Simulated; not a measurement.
# LiF6BiK2, PBE: a self-consistent calculation at fixed positions

Program: an electronic-structure code (development build), plane waves with its own PAW datasets. The cell is a known structure type with other elements put in, at an estimated volume. It was generated, and needn't be a real material.

## Input

Lengths are in Å, energies in eV and positions fractional. Keys for the starting density, mixing and convergence are left out.

```yaml
crystal:
  lattice:
    - [0.0, 4.592133, 4.592133]
    - [4.592133, 0.0, 4.592133]
    - [4.592133, 4.592133, 0.0]
  atoms:
    - { symbol: Li, position: [0.5, 0.5, 0.5] }
    - { symbol: F, position: [0.77, 0.23, 0.23] }
    - { symbol: F, position: [0.23, 0.77, 0.23] }
    - { symbol: F, position: [0.23, 0.77, 0.77] }
    - { symbol: F, position: [0.77, 0.23, 0.77] }
    - { symbol: F, position: [0.23, 0.23, 0.77] }
    - { symbol: F, position: [0.77, 0.77, 0.23] }
    - { symbol: Bi, position: [0.0, 0.0, 0.0] }
    - { symbol: K, position: [0.25, 0.25, 0.25] }
    - { symbol: K, position: [0.75, 0.75, 0.75] }
kpoints:
  mp_grid: { grid: [4, 4, 4], shift: [0.0, 0.0, 0.0] }
magnetization:
  spin_polarized: false
scf:
  occupations: { method: fermi_dirac }
  lower_state_search: "off"
hamiltonian:
  pseudopotentials: { kind: paw }
  xc: pbe
basis:
  ecutwfc: 420
```

## Result

- Free energy: -20534.9124 eV per cell, -2053.4912 eV per atom (its zero depends on the PAW datasets)
- Energy extrapolated to zero smearing: -20534.9124 eV per cell
- Valence electrons: 78
- k-points at the start of the run: 8
- Spin: not polarised

Electrons near each atom are the smooth valence density's integral over a sphere (radii in Å: Li 1.40, F 0.96, Bi 1.40, K 1.40). The spheres may overlap, only waves up to 11 Å⁻¹ are summed, and the values aren't ionic charges.

| Atom | Electrons |
|---|---|
| Li 1 | 2.25 |
| F 2 | 6.71 |
| F 3 | 6.71 |
| F 4 | 6.71 |
| F 5 | 6.71 |
| F 6 | 6.71 |
| F 7 | 6.71 |
| Bi 8 | 13.08 |
| K 9 | 7.77 |
| K 10 | 7.77 |

Long-wave Fourier components of the smooth valence density, as its integral over the cell times exp(-iG·r), in electrons:

| h k l | d, Å | Re | Im |
|---|---|---|---|
| 0 1 0 | 5.303 | 14.3 | 0.00 |
| 1 0 0 | 5.303 | 14.3 | 0.00 |
| 1 1 1 | 5.303 | 14.3 | 0.00 |
| 0 0 1 | 5.303 | 14.3 | 0.00 |
| 0 1 1 | 4.592 | 13.0 | 0.00 |
| 1 0 1 | 4.592 | 13.0 | 0.00 |
| 1 1 0 | 4.592 | 13.0 | 0.00 |
| 1 -1 0 | 3.247 | 10.3 | 0.00 |
| 1 2 1 | 3.247 | 10.3 | 0.00 |
| 2 1 1 | 3.247 | 10.3 | 0.00 |
| 0 1 -1 | 3.247 | 10.3 | 0.00 |
| 1 0 -1 | 3.247 | 10.3 | 0.00 |
| 1 1 2 | 3.247 | 10.3 | 0.00 |
| 0 2 1 | 2.769 | 4.28 | 0.00 |

This state isn't known to be the ground state.
